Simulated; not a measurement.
# Sn2Lu2Au2Mg2Pb2Li4, PBE: a self-consistent calculation at fixed positions

Program: an electronic-structure code (development build), plane waves with its own PAW datasets. The cell is a stack of two films. It was generated, and needn't be a real material.

## Input

Lengths are in Å, energies in eV and positions fractional. Keys for the starting density, mixing and convergence are left out.

```yaml
crystal:
  lattice:
    - [4.778902, 0.002419, 0.061237]
    - [2.387356, -4.094888, 0.081207]
    - [0.21138, -0.201637, 16.430021]
  atoms:
    - { symbol: Sn, position: [0.597426, 0.365985, 0.055952] }
    - { symbol: Sn, position: [0.930287, 0.706543, 0.283919] }
    - { symbol: Lu, position: [0.272651, 0.042544, 0.171743] }
    - { symbol: Lu, position: [0.590992, 0.370403, 0.398658] }
    - { symbol: Au, position: [0.938129, 0.702763, 0.114384] }
    - { symbol: Au, position: [0.253071, 0.036384, 0.341045] }
    - { symbol: Mg, position: [0.168815, 0.198487, 0.569353] }
    - { symbol: Mg, position: [0.493876, 0.556952, 0.814144] }
    - { symbol: Pb, position: [0.837745, 0.880125, 0.690051] }
    - { symbol: Pb, position: [0.166974, 0.216459, 0.940897] }
    - { symbol: Li, position: [0.503034, 0.544395, 0.633638] }
    - { symbol: Li, position: [0.838168, 0.883967, 0.877762] }
    - { symbol: Li, position: [0.840976, 0.885424, 0.50439] }
    - { symbol: Li, position: [0.175015, 0.199932, 0.751331] }
kpoints:
  mp_grid: { grid: [4, 5, 2], shift: [0.0, 0.0, 0.0] }
magnetization:
  spin_polarized: false
scf:
  occupations: { method: fermi_dirac }
  lower_state_search: "off"
hamiltonian:
  pseudopotentials: { kind: paw }
  xc: pbe
basis:
  ecutwfc: 420
```

## Result

- Free energy: -96294.8339 eV per cell, -6878.2024 eV per atom (its zero depends on the PAW datasets)
- Energy extrapolated to zero smearing: -96294.7342 eV per cell
- Valence electrons: 176
- k-points at the start of the run: 22
- Spin: not polarised

Electrons near each atom are the smooth valence density's integral over a sphere (radii in Å: Sn 1.40, Lu 1.40, Au 1.40, Mg 1.40, Pb 1.40, Li 1.40). The spheres may overlap, only waves up to 11 Å⁻¹ are summed, and the values aren't ionic charges.

| Atom | Electrons |
|---|---|
| Sn 1 | 12.22 |
| Sn 2 | 12.29 |
| Lu 3 | 22.88 |
| Lu 4 | 22.81 |
| Au 5 | 17.96 |
| Au 6 | 17.98 |
| Mg 7 | 8.80 |
| Mg 8 | 8.82 |
| Pb 9 | 12.10 |
| Pb 10 | 12.04 |
| Li 11 | 2.69 |
| Li 12 | 2.64 |
| Li 13 | 2.65 |
| Li 14 | 2.71 |

Long-wave Fourier components of the smooth valence density, as its integral over the cell times exp(-iG·r), in electrons:

| h k l | d, Å | Re | Im |
|---|---|---|---|
| 0 0 1 | 16.422 | 5.64 | -44.3 |
| 0 0 2 | 8.211 | -13.6 | -2.16 |
| 0 0 3 | 5.474 | 8.03 | -23.5 |
| 1 0 0 | 4.130 | 1.57 | -13.5 |
| 1 1 0 | 4.124 | -5.30 | -9.58 |
| 0 0 4 | 4.106 | -39.6 | 0.90 |
| 0 1 0 | 4.095 | 12.0 | -13.1 |
| 1 1 1 | 4.033 | -23.5 | 6.41 |
| 1 0 1 | 4.014 | -4.45 | -7.85 |
| 0 1 1 | 3.997 | -3.02 | -2.93 |
| 1 0 -1 | 3.996 | 23.6 | -5.24 |
| 1 1 -1 | 3.968 | -2.43 | -8.73 |
| 0 1 -1 | 3.951 | -0.07 | 19.1 |
| 1 1 2 | 3.738 | 19.0 | 28.2 |

This state isn't known to be the ground state.
